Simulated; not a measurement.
# Sb2O9SrRe2, LDA: a self-consistent calculation at fixed positions

Program: an electronic-structure code (development build), plane waves with its own PAW datasets. The cell is a slab in vacuum. It was generated, and needn't be a real material.

## Input

Lengths are in Å, energies in eV and positions fractional. Keys for the starting density, mixing and convergence are left out.

```yaml
crystal:
  lattice:
    - [14.779407, 0.0, 0.0]
    - [0.597176, 3.720703, 0.0]
    - [0.0, 0.0, 11.898346]
  atoms:
    - { symbol: Sb, position: [0.506369, 0.296677, 0.267341] }
    - { symbol: Sb, position: [0.373194, 0.831718, 0.041844] }
    - { symbol: O, position: [0.99321, 0.476073, 0.014694] }
    - { symbol: O, position: [0.258643, 0.398801, 0.163819] }
    - { symbol: O, position: [0.634455, 0.679186, 0.168734] }
    - { symbol: Sr, position: [0.955405, 0.029779, 0.155193] }
    - { symbol: O, position: [0.480432, 0.249077, 0.086867] }
    - { symbol: O, position: [0.426869, 0.821101, 0.244135] }
    - { symbol: O, position: [0.765155, 0.127473, 0.232403] }
    - { symbol: O, position: [0.816704, 0.60651, 0.095474] }
    - { symbol: O, position: [0.128779, 0.936473, 0.075076] }
    - { symbol: O, position: [0.072704, 0.474638, 0.233992] }
    - { symbol: Re, position: [0.142318, 0.398364, 0.072717] }
    - { symbol: Re, position: [0.763422, 0.655112, 0.23257] }
kpoints:
  mp_grid: { grid: [2, 5, 1], shift: [0.5, 0.5, 0.0] }
magnetization:
  spin_polarized: false
scf:
  occupations: { method: fermi_dirac }
  lower_state_search: "off"
hamiltonian:
  pseudopotentials: { kind: paw }
  xc: lda
basis:
  ecutwfc: 420
```

## Result

- Free energy: -42313.1483 eV per cell, -3022.3677 eV per atom (its zero depends on the PAW datasets)
- Energy extrapolated to zero smearing: -42312.9415 eV per cell
- Valence electrons: 124
- k-points at the start of the run: 5
- Spin: not polarised

Electrons near each atom are the smooth valence density's integral over a sphere (radii in Å: Sb 1.40, O 0.95, Sr 1.40, Re 1.40). The spheres may overlap, only waves up to 11 Å⁻¹ are summed, and the values aren't ionic charges.

| Atom | Electrons |
|---|---|
| Sb 1 | 12.83 |
| Sb 2 | 12.61 |
| O 3 | 5.41 |
| O 4 | 5.38 |
| O 5 | 5.39 |
| Sr 6 | 8.03 |
| O 7 | 5.41 |
| O 8 | 5.48 |
| O 9 | 5.78 |
| O 10 | 5.56 |
| O 11 | 5.77 |
| O 12 | 5.40 |
| Re 13 | 13.86 |
| Re 14 | 14.38 |

Long-wave Fourier components of the smooth valence density, as its integral over the cell times exp(-iG·r), in electrons:

| h k l | d, Å | Re | Im |
|---|---|---|---|
| 1 0 0 | 14.593 | -2.17 | -4.21 |
| 0 0 1 | 11.898 | 60.4 | -83.6 |
| 1 0 1 | 9.222 | 18.4 | -9.65 |
| 1 0 -1 | 9.222 | 0.72 | -23.1 |
| 2 0 0 | 7.296 | 6.49 | 2.25 |
| 2 0 1 | 6.220 | 1.73 | -0.11 |
| 2 0 -1 | 6.220 | 2.51 | 2.96 |
| 0 0 2 | 5.949 | -17.6 | -51.6 |
| 1 0 2 | 5.509 | 5.89 | -36.4 |
| 1 0 -2 | 5.509 | 20.3 | -17.0 |
| 3 0 0 | 4.864 | -16.3 | -31.2 |
| 2 0 2 | 4.611 | 0.96 | 6.84 |
| 2 0 -2 | 4.611 | 6.21 | -3.08 |
| 3 0 1 | 4.503 | -22.3 | 3.29 |

This state isn't known to be the ground state.
